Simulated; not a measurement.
# Se4Mg2Cd, PBE: a self-consistent calculation at fixed positions

Program: an electronic-structure code (development build), plane waves with its own PAW datasets. The cell is a known structure type with other elements put in, at an estimated volume. It was generated, and needn't be a real material.

## Input

Lengths are in Å, energies in eV and positions fractional. Keys for the starting density, mixing and convergence are left out.

```yaml
crystal:
  lattice:
    - [0.0, 5.76672, 0.0]
    - [5.76672, 0.0, 0.0]
    - [2.88336, 2.88336, -5.358323]
  atoms:
    - { symbol: Se, position: [0.405, 0.405, 0.73] }
    - { symbol: Se, position: [0.595, 0.135, 0.27] }
    - { symbol: Se, position: [0.865, 0.865, 0.73] }
    - { symbol: Se, position: [0.135, 0.595, 0.27] }
    - { symbol: Mg, position: [0.75, 0.25, 0.5] }
    - { symbol: Mg, position: [0.5, 0.5, 0.0] }
    - { symbol: Cd, position: [0.0, 0.0, 0.0] }
kpoints:
  mp_grid: { grid: [4, 4, 4], shift: [0.0, 0.0, 0.5] }
magnetization:
  spin_polarized: false
scf:
  occupations: { method: fermi_dirac }
  lower_state_search: "off"
hamiltonian:
  pseudopotentials: { kind: paw }
  xc: pbe
basis:
  ecutwfc: 420
```

## Result

- Free energy: -33981.2293 eV per cell, -4854.4613 eV per atom (its zero depends on the PAW datasets)
- Energy extrapolated to zero smearing: -33981.1096 eV per cell
- Valence electrons: 104
- k-points at the start of the run: 12
- Spin: not polarised

Electrons near each atom are the smooth valence density's integral over a sphere (radii in Å: Se 1.40, Mg 1.40, Cd 1.40). The spheres may overlap, only waves up to 11 Å⁻¹ are summed, and the values aren't ionic charges.

| Atom | Electrons |
|---|---|
| Se 1 | 15.09 |
| Se 2 | 15.09 |
| Se 3 | 15.09 |
| Se 4 | 15.09 |
| Mg 5 | 9.43 |
| Mg 6 | 9.48 |
| Cd 7 | 18.76 |

Long-wave Fourier components of the smooth valence density, as its integral over the cell times exp(-iG·r), in electrons:

| h k l | d, Å | Re | Im |
|---|---|---|---|
| 0 0 1 | 5.358 | 10.3 | 0.00 |
| 0 1 0 | 5.078 | 3.94 | -8.50 |
| 1 0 0 | 5.078 | 3.94 | 8.50 |
| 0 1 1 | 5.078 | 3.94 | 8.50 |
| 1 0 1 | 5.078 | 3.94 | -8.50 |
| 1 1 1 | 4.078 | 16.5 | 0.00 |
| 1 -1 0 | 4.078 | 16.5 | 0.00 |
| 1 1 0 | 3.245 | 28.7 | 44.8 |
| 1 1 2 | 3.245 | 28.7 | -44.8 |
| 1 -1 1 | 3.245 | 28.7 | 44.8 |
| 1 -1 -1 | 3.245 | 28.7 | -44.8 |
| 0 1 -1 | 3.037 | 11.0 | 7.13 |
| 1 0 -1 | 3.037 | 11.0 | -7.13 |
| 0 1 2 | 3.037 | 11.0 | -7.13 |

This state isn't known to be the ground state.
